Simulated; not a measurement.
# K2PtCl6, PBE: a self-consistent calculation at fixed positions

Program: an electronic-structure code (development build), plane waves with its own PAW datasets. The cell is disordered. It was generated, and needn't be a real material.

## Input

Lengths are in Å, energies in eV and positions fractional. Keys for the starting density, mixing and convergence are left out.

```yaml
crystal:
  lattice:
    - [6.418747, 2.13819, -0.811773]
    - [-5.01693, 4.991951, 1.538828]
    - [-0.202184, 0.895996, 6.234714]
  atoms:
    - { symbol: K, position: [0.056097, 0.484214, 0.209268] }
    - { symbol: K, position: [0.80212, 0.801458, 0.703936] }
    - { symbol: Pt, position: [0.699322, 0.97344, 0.127756] }
    - { symbol: Cl, position: [0.616365, 0.525173, 0.335069] }
    - { symbol: Cl, position: [0.170578, 0.12614, 0.091266] }
    - { symbol: Cl, position: [0.358662, 0.966191, 0.825174] }
    - { symbol: Cl, position: [0.302902, 0.319324, 0.661538] }
    - { symbol: Cl, position: [0.539722, 0.116406, 0.415572] }
    - { symbol: Cl, position: [0.17859, 0.639088, 0.662479] }
kpoints:
  mp_grid: { grid: [3, 3, 3], shift: [0.0, 0.5, 0.0] }
magnetization:
  spin_polarized: false
scf:
  occupations: { method: fermi_dirac, width: 0.095 }
  lower_state_search: "off"
hamiltonian:
  pseudopotentials: { kind: paw }
  xc: pbe
basis:
  ecutwfc: 420
```

## Result

- Free energy: -22077.6769 eV per cell, -2453.0752 eV per atom (its zero depends on the PAW datasets)
- Energy extrapolated to zero smearing: -22077.5252 eV per cell
- Valence electrons: 78
- k-points at the start of the run: 14
- Spin: not polarised

Electrons near each atom are the smooth valence density's integral over a sphere (radii in Å: K 1.40, Pt 1.40, Cl 1.28). The spheres may overlap, only waves up to 11 Å⁻¹ are summed, and the values aren't ionic charges.

| Atom | Electrons |
|---|---|
| K 1 | 7.80 |
| K 2 | 7.79 |
| Pt 3 | 16.47 |
| Cl 4 | 6.06 |
| Cl 5 | 6.04 |
| Cl 6 | 6.05 |
| Cl 7 | 6.04 |
| Cl 8 | 6.07 |
| Cl 9 | 6.09 |

Long-wave Fourier components of the smooth valence density, as the integral over the cell of the density times exp(-iG·r), in electrons:

| h k l | d, Å | Re | Im |
|---|---|---|---|
| 0 1 0 | 6.087 | 12.6 | 2.12 |
| 1 0 0 | 6.035 | -5.91 | 4.02 |
| 0 0 1 | 5.938 | 3.92 | -7.40 |
| 1 -1 0 | 5.806 | -0.75 | 9.51 |
| 0 1 1 | 5.155 | 6.98 | -1.55 |
| 1 -1 -1 | 4.791 | -10.8 | 4.64 |
| 1 0 1 | 4.362 | 18.3 | 4.73 |
| 1 0 -1 | 4.114 | -9.33 | 2.03 |
| 1 -1 1 | 3.714 | 8.05 | 14.9 |
| 0 1 -1 | 3.699 | 20.5 | 1.35 |
| 1 1 0 | 3.552 | -20.0 | 15.1 |
| 1 -2 -1 | 3.491 | -3.36 | 12.7 |
| 1 -2 0 | 3.413 | 2.61 | 7.70 |
| 1 1 1 | 3.398 | -4.19 | -0.87 |

This state isn't known to be the ground state.
